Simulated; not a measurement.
# Ho4Ni4Ga4, PBE: a self-consistent calculation at fixed positions

Program: an electronic-structure code (development build), plane waves with its own PAW datasets. The cell is disordered. It was generated, and needn't be a real material.

## Input

Lengths are in Å, energies in eV and positions fractional. Keys for the starting density, mixing and convergence are left out.

```yaml
crystal:
  lattice:
    - [5.813366, -0.895668, 0.803217]
    - [-0.249222, 6.533972, 0.110477]
    - [-0.595634, -0.337992, 6.020057]
  atoms:
    - { symbol: Ho, position: [0.386737, 0.294794, 0.123979] }
    - { symbol: Ho, position: [0.863109, 0.069744, 0.40559] }
    - { symbol: Ho, position: [0.748269, 0.510636, 0.705138] }
    - { symbol: Ho, position: [0.572427, 0.92909, 0.852559] }
    - { symbol: Ni, position: [0.259818, 0.822951, 0.386639] }
    - { symbol: Ni, position: [0.959863, 0.235806, 0.930179] }
    - { symbol: Ni, position: [0.207359, 0.588972, 0.839095] }
    - { symbol: Ni, position: [0.842447, 0.455021, 0.223943] }
    - { symbol: Ga, position: [0.148332, 0.462464, 0.46828] }
    - { symbol: Ga, position: [0.111464, 0.932773, 0.736332] }
    - { symbol: Ga, position: [0.594991, 0.705827, 0.235831] }
    - { symbol: Ga, position: [0.368771, 0.218124, 0.579467] }
kpoints:
  mp_grid: { grid: [3, 3, 3], shift: [0.5, 0.5, 0.5] }
magnetization:
  spin_polarized: false
scf:
  occupations: { method: fermi_dirac }
  lower_state_search: "off"
hamiltonian:
  pseudopotentials: { kind: paw }
  xc: pbe
basis:
  ecutwfc: 420
```

## Result

- Free energy: -83760.3900 eV per cell, -6980.0325 eV per atom (its zero depends on the PAW datasets)
- Energy extrapolated to zero smearing: -83759.0234 eV per cell
- Valence electrons: 208
- k-points at the start of the run: 14
- Spin: not polarised

Electrons near each atom are the smooth valence density's integral over a sphere (radii in Å: Ho 1.40, Ni 1.38, Ga 1.40). The spheres may overlap, only waves up to 11 Å⁻¹ are summed, and the values aren't ionic charges.

| Atom | Electrons |
|---|---|
| Ho 1 | 19.07 |
| Ho 2 | 19.04 |
| Ho 3 | 19.04 |
| Ho 4 | 19.07 |
| Ni 5 | 17.49 |
| Ni 6 | 17.60 |
| Ni 7 | 17.55 |
| Ni 8 | 17.65 |
| Ga 9 | 12.46 |
| Ga 10 | 12.29 |
| Ga 11 | 12.20 |
| Ga 12 | 12.31 |

Long-wave Fourier components of the smooth valence density, as its integral over the cell times exp(-iG·r), in electrons:

| h k l | d, Å | Re | Im |
|---|---|---|---|
| 0 1 0 | 6.423 | -13.2 | -12.2 |
| 0 0 1 | 6.050 | -3.88 | 6.30 |
| 1 0 0 | 5.828 | 8.39 | -5.18 |
| 1 -1 0 | 4.777 | -16.3 | 11.8 |
| 0 1 -1 | 4.465 | -1.26 | -16.7 |
| 0 1 1 | 4.346 | -15.3 | -3.84 |
| 1 0 1 | 4.286 | -3.53 | 12.7 |
| 1 0 -1 | 4.114 | -16.2 | 2.56 |
| 1 1 0 | 3.967 | -0.72 | -17.3 |
| 1 -1 1 | 3.851 | 0.01 | 6.24 |
| 1 -1 -1 | 3.655 | -1.42 | 21.9 |
| 1 1 1 | 3.335 | -19.2 | -8.39 |
| 1 1 -1 | 3.301 | -8.49 | -0.02 |
| 0 2 0 | 3.212 | 13.6 | 12.2 |

This state isn't known to be the ground state.
